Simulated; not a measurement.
# MoKRb2F6, BLYP: a self-consistent calculation at fixed positions

Program: an electronic-structure code (development build), plane waves with its own PAW datasets. The cell is a slab in vacuum. It was generated, and needn't be a real material.

## Input

Lengths are in Å, energies in eV and positions fractional. Keys for the starting density, mixing and convergence are left out.

```yaml
crystal:
  lattice:
    - [6.197056, 0.0, 0.0]
    - [-2.385813, 13.127556, 0.0]
    - [0.0, 0.0, 18.63736084]
  atoms:
    - { symbol: Mo, position: [0.042054, 0.967378, 0.45607316] }
    - { symbol: K, position: [0.177048, 0.279877, 0.52684608] }
    - { symbol: Rb, position: [0.616548, 0.10956, 0.49241816] }
    - { symbol: Rb, position: [0.77351, 0.436069, 0.54392684] }
    - { symbol: F, position: [0.59424, 0.616337, 0.50468678] }
    - { symbol: F, position: [0.083392, 0.107996, 0.50329729] }
    - { symbol: F, position: [0.824176, 0.932387, 0.54129877] }
    - { symbol: F, position: [0.296852, 0.463533, 0.54298949] }
    - { symbol: F, position: [0.275416, 0.942102, 0.5402314] }
    - { symbol: F, position: [0.157901, 0.617695, 0.4984509] }
kpoints:
  mp_grid: { grid: [3, 2, 1], shift: [0.5, 0.5, 0.0] }
magnetization:
  spin_polarized: false
scf:
  occupations: { method: methfessel_paxton, width: 0.029 }
  lower_state_search: "off"
hamiltonian:
  pseudopotentials: { kind: paw }
  xc: blyp
efield:
  axis: 3
  dipole_correction: true
basis:
  ecutwfc: 420
```

## Result

- Free energy: -17930.6892 eV per cell, -1793.0689 eV per atom (its zero depends on the PAW datasets)
- Energy extrapolated to zero smearing: -17930.6867 eV per cell
- Valence electrons: 83
- k-points at the start of the run: 3
- Spin: not polarised

Electrons near each atom are the smooth valence density's integral over a sphere (radii in Å: Mo 1.40, K 1.40, Rb 1.40, F 0.96). The spheres may overlap, only waves up to 11 Å⁻¹ are summed, and the values aren't ionic charges.

| Atom | Electrons |
|---|---|
| Mo 1 | 12.30 |
| K 2 | 7.89 |
| Rb 3 | 7.43 |
| Rb 4 | 7.41 |
| F 5 | 6.45 |
| F 6 | 6.71 |
| F 7 | 6.60 |
| F 8 | 6.59 |
| F 9 | 6.58 |
| F 10 | 6.44 |

Long-wave Fourier components of the smooth valence density, as its integral over the cell times exp(-iG·r), in electrons:

| h k l | d, Å | Re | Im |
|---|---|---|---|
| 0 0 1 | 18.637 | -80.3 | 5.55 |
| 0 1 0 | 13.128 | 11.0 | -4.76 |
| 0 1 1 | 10.732 | -8.86 | 0.09 |
| 0 1 -1 | 10.732 | -12.1 | 9.06 |
| 0 0 2 | 9.319 | 72.5 | -10.6 |
| 0 1 2 | 7.599 | 6.00 | 3.99 |
| 0 1 -2 | 7.599 | 12.0 | -12.2 |
| 0 2 0 | 6.564 | 29.0 | -2.31 |
| 0 0 3 | 6.213 | -61.2 | 14.6 |
| 0 2 1 | 6.191 | -31.7 | 4.42 |
| 0 2 -1 | 6.191 | -23.5 | 1.76 |
| 1 0 0 | 6.097 | 14.2 | -10.8 |
| 1 -1 0 | 5.951 | 17.9 | 1.87 |
| 1 0 1 | 5.795 | -13.0 | 8.48 |

This state isn't known to be the ground state.
